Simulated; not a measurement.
# Fe2Ti4O10, PBE +U: a self-consistent calculation at fixed positions

Program: an electronic-structure code (development build), plane waves with its own PAW datasets. The cell is strained, with displaced atoms. It was generated, and needn't be a real material.

## Input

Lengths are in Å, energies in eV and positions fractional. Keys for the starting density, mixing and convergence are left out.

```yaml
crystal:
  lattice:
    - [3.742656, 0.005761, 0.04213]
    - [1.863803, -4.841415, 0.026471]
    - [-0.113211, 0.011121, -10.071126]
  atoms:
    - { symbol: Fe, position: [0.213556, 0.600277, 0.742146] }
    - { symbol: Fe, position: [0.822533, 0.388032, 0.246588] }
    - { symbol: Ti, position: [0.135096, 0.727555, 0.430311] }
    - { symbol: Ti, position: [0.851789, 0.292955, 0.931054] }
    - { symbol: Ti, position: [0.877775, 0.265716, 0.567621] }
    - { symbol: Ti, position: [0.131871, 0.724674, 0.063839] }
    - { symbol: O, position: [0.799157, 0.439445, 0.747215] }
    - { symbol: O, position: [0.207507, 0.557552, 0.247484] }
    - { symbol: O, position: [0.076267, 0.88955, 0.891828] }
    - { symbol: O, position: [0.932967, 0.104492, 0.381528] }
    - { symbol: O, position: [0.946481, 0.099146, 0.11083] }
    - { symbol: O, position: [0.061704, 0.911559, 0.607891] }
    - { symbol: O, position: [0.300211, 0.374112, 0.935716] }
    - { symbol: O, position: [0.676513, 0.61462, 0.435337] }
    - { symbol: O, position: [0.682249, 0.632156, 0.064313] }
    - { symbol: O, position: [0.317051, 0.365659, 0.567809] }
kpoints:
  mp_grid: { grid: [5, 4, 2], shift: [0.5, 0.5, 0.0] }
magnetization:
  spin_polarized: true
scf:
  occupations: { method: cold, width: 0.0324 }
hamiltonian:
  pseudopotentials: { kind: paw }
  xc: pbe
  hubbard:
    projectors: atomic
    sites:
      - { species: Fe, l: d, u_eff: 6.17 }
      - { species: Ti, l: d, u_eff: 6.25 }
basis:
  ecutwfc: 420
```

## Result

- Free energy: -24617.1643 eV per cell, -1538.5728 eV per atom (its zero depends on the PAW datasets)
- Energy extrapolated to zero smearing: -24617.1643 eV per cell
- Valence electrons: 140
- k-points at the start of the run: 20
- Spin: collinear
- Total spin moment of the cell: about 8.0 μB

Electrons near each atom are the smooth valence density's integral over a sphere (radii in Å: Fe 1.40, Ti 1.40, O 0.95). The spheres may overlap, only waves up to 11 Å⁻¹ are summed, and the values aren't ionic charges. The spin moments are the program's own, from other spheres that don't overlap.

| Atom | Electrons | Spin moment, μB |
|---|---|---|
| Fe 1 | 15.70 | 3.38 |
| Fe 2 | 15.89 | 3.30 |
| Ti 3 | 11.71 | 0.06 |
| Ti 4 | 11.71 | 0.05 |
| Ti 5 | 12.12 | 0.04 |
| Ti 6 | 11.99 | 0.05 |
| O 7 | 5.82 | 0.04 |
| O 8 | 5.80 | 0.03 |
| O 9 | 5.75 | 0.00 |
| O 10 | 5.77 | -0.01 |
| O 11 | 5.77 | 0.00 |
| O 12 | 5.83 | 0.00 |
| O 13 | 5.83 | 0.01 |
| O 14 | 5.81 | 0.01 |
| O 15 | 5.83 | 0.01 |
| O 16 | 5.83 | 0.02 |

Long-wave Fourier components of the smooth valence density, as its integral over the cell times exp(-iG·r), in electrons:

| h k l | d, Å | Re | Im |
|---|---|---|---|
| 0 0 1 | 10.069 | -0.06 | -0.11 |
| 0 0 2 | 5.035 | 5.42 | -1.83 |
| 0 1 0 | 4.844 | -35.4 | -1.20 |
| 0 1 -1 | 4.369 | -0.99 | 1.93 |
| 0 1 1 | 4.362 | -1.29 | -0.05 |
| 0 1 -2 | 3.495 | 18.8 | 1.53 |
| 1 0 0 | 3.494 | 42.1 | -1.69 |
| 1 1 0 | 3.487 | 39.9 | -1.93 |
| 0 1 2 | 3.487 | 17.7 | 1.45 |
| 0 0 3 | 3.356 | 2.53 | 1.00 |
| 1 0 -1 | 3.322 | -15.5 | 3.18 |
| 1 1 -1 | 3.317 | 11.7 | -1.18 |
| 1 0 1 | 3.281 | 15.4 | -1.80 |
| 1 1 1 | 3.273 | -13.9 | 0.65 |

This state isn't known to be the ground state.
